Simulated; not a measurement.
# Pd3Tl2Y3, PBE: a self-consistent calculation at fixed positions

Program: an electronic-structure code (development build), plane waves with its own PAW datasets. The cell is a crystal's, with a point defect. It was generated, and needn't be a real material.

## Input

Lengths are in Å, energies in eV and positions fractional. Keys for the starting density, mixing and convergence are left out.

```yaml
crystal:
  lattice:
    - [3.783283, 6.510848, 0.174127]
    - [-3.757895, 6.49619, 0.14777]
    - [0.01276, 0.089973, 3.893178]
  atoms:
    - { symbol: Pd, position: [0.003907, 0.993223, 0.49689] }
    - { symbol: Tl, position: [0.737117, 0.003742, 0.978944] }
    - { symbol: Tl, position: [0.99387, 0.249122, 0.003291] }
    - { symbol: Pd, position: [0.328648, 0.321174, 0.013526] }
    - { symbol: Pd, position: [0.668136, 0.677012, 0.998858] }
    - { symbol: "Y", position: [0.58755, 0.409715, 0.49416] }
    - { symbol: "Y", position: [0.422016, 0.005167, 0.494173] }
    - { symbol: "Y", position: [0.014164, 0.589573, 0.494527] }
kpoints:
  mp_grid: { grid: [3, 3, 5], shift: [0.0, 0.0, 0.0] }
magnetization:
  spin_polarized: false
scf:
  occupations: { method: fermi_dirac, width: 0.0408 }
  lower_state_search: "off"
hamiltonian:
  pseudopotentials: { kind: paw }
  xc: pbe
basis:
  ecutwfc: 420
```

## Result

- Free energy: -55356.8457 eV per cell, -6919.6057 eV per atom (its zero depends on the PAW datasets)
- Energy extrapolated to zero smearing: -55356.8269 eV per cell
- Valence electrons: 113
- k-points at the start of the run: 23
- Spin: not polarised

Electrons near each atom are the smooth valence density's integral over a sphere (radii in Å: Pd 1.40, Tl 1.40, Y 1.40). The spheres may overlap, only waves up to 11 Å⁻¹ are summed, and the values aren't ionic charges.

| Atom | Electrons |
|---|---|
| Pd 1 | 17.33 |
| Tl 2 | 11.54 |
| Tl 3 | 11.48 |
| Pd 4 | 17.40 |
| Pd 5 | 17.34 |
| Y 6 | 8.79 |
| Y 7 | 8.90 |
| Y 8 | 8.83 |

Long-wave Fourier components of the smooth valence density, as its integral over the cell times exp(-iG·r), in electrons:

| h k l | d, Å | Re | Im |
|---|---|---|---|
| 1 0 0 | 6.533 | 4.11 | 10.7 |
| 0 1 0 | 6.512 | 7.04 | -11.2 |
| 1 1 0 | 6.498 | -8.89 | 1.64 |
| 0 0 1 | 3.890 | 11.1 | -1.11 |
| 1 -1 0 | 3.771 | 30.8 | 4.07 |
| 2 1 0 | 3.762 | 26.2 | 3.94 |
| 1 2 0 | 3.750 | 22.4 | -2.87 |
| 1 1 1 | 3.410 | -23.5 | -1.27 |
| 1 0 1 | 3.387 | -15.6 | 8.51 |
| 0 1 1 | 3.366 | -13.2 | -6.81 |
| 0 1 -1 | 3.313 | -10.8 | -9.33 |
| 1 0 -1 | 3.299 | -11.3 | 7.95 |
| 1 1 -1 | 3.269 | -22.6 | -2.03 |
| 2 0 0 | 3.266 | 10.5 | -2.88 |

This state isn't known to be the ground state.
